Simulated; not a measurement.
# Te2AgSb, a composed functional: a self-consistent calculation at fixed positions

Program: an electronic-structure code (development build), plane waves with its own PAW datasets. The cell is strained, with displaced atoms. It was generated, and needn't be a real material.

## Input

Lengths are in Å, energies in eV and positions fractional. Keys for the starting density, mixing and convergence are left out.

```yaml
crystal:
  lattice:
    - [4.420909, 0.007094, -0.002822]
    - [-2.20431, 3.758188, -0.03635]
    - [-2.213014, 1.179161, 6.970106]
  atoms:
    - { symbol: Te, position: [0.317148, 0.762872, 0.760257] }
    - { symbol: Te, position: [0.721682, 0.198563, 0.260776] }
    - { symbol: Ag, position: [0.492548, 0.527194, 0.500814] }
    - { symbol: Sb, position: [0.963614, 0.007238, 0.990003] }
kpoints:
  mp_grid: { grid: [3, 3, 2], shift: [0, 0, 0] }
magnetization:
  spin_polarized: false
scf:
  occupations: { method: fermi_dirac }
hamiltonian:
  pseudopotentials: { kind: paw }
  xc:
    exchange: hjs_pbesol
    correlation: pbesol
    exx: { coeff: 0.311, omega: 0.162 }
basis:
  ecutwfc: 420
```

## Result

The hybrid ran on the mesh above. Its free energy and density were then corrected to a 5×5×3 mesh, by adding the change that a PBEsol run showed between the two meshes.

- Free energy: -27855.2521 eV per cell, -6963.8130 eV per atom (its zero depends on the PAW datasets)
- Valence electrons: 66
- k-points at the start of the run: 10
- Spin: not polarised

Electrons near each atom are the smooth valence density's integral over a sphere (radii in Å: Te 1.40, Ag 1.40, Sb 1.40). The spheres may overlap, only waves up to 11 Å⁻¹ are summed, and the values aren't ionic charges.

| Atom | Electrons |
|---|---|
| Te 1 | 14.14 |
| Te 2 | 14.06 |
| Ag 3 | 17.94 |
| Sb 4 | 12.91 |

Long-wave Fourier components of the smooth valence density, as the integral over the cell of the density times exp(-iG·r), in electrons:

| h k l | d, Å | Re | Im |
|---|---|---|---|
| 0 0 1 | 6.980 | -4.30 | 0.87 |
| 1 0 0 | 3.747 | -10.9 | 2.38 |
| 1 -1 -1 | 3.739 | -1.90 | -1.54 |
| 0 1 0 | 3.715 | 0.44 | 2.56 |
| 1 0 -1 | 3.599 | 3.41 | 3.56 |
| 1 -1 0 | 3.588 | 2.63 | 11.0 |
| 0 1 1 | 3.517 | 2.85 | -3.44 |
| 0 0 2 | 3.490 | 2.71 | 3.88 |
| 0 1 -1 | 3.084 | 40.1 | 0.37 |
| 1 0 1 | 3.068 | 39.3 | -0.35 |
| 1 -1 -2 | 3.065 | 40.2 | 2.14 |
| 1 0 -2 | 2.837 | 1.56 | 0.19 |
| 1 -1 1 | 2.830 | -5.60 | 0.69 |
| 0 1 2 | 2.771 | -6.96 | 2.84 |

This state isn't known to be the ground state.
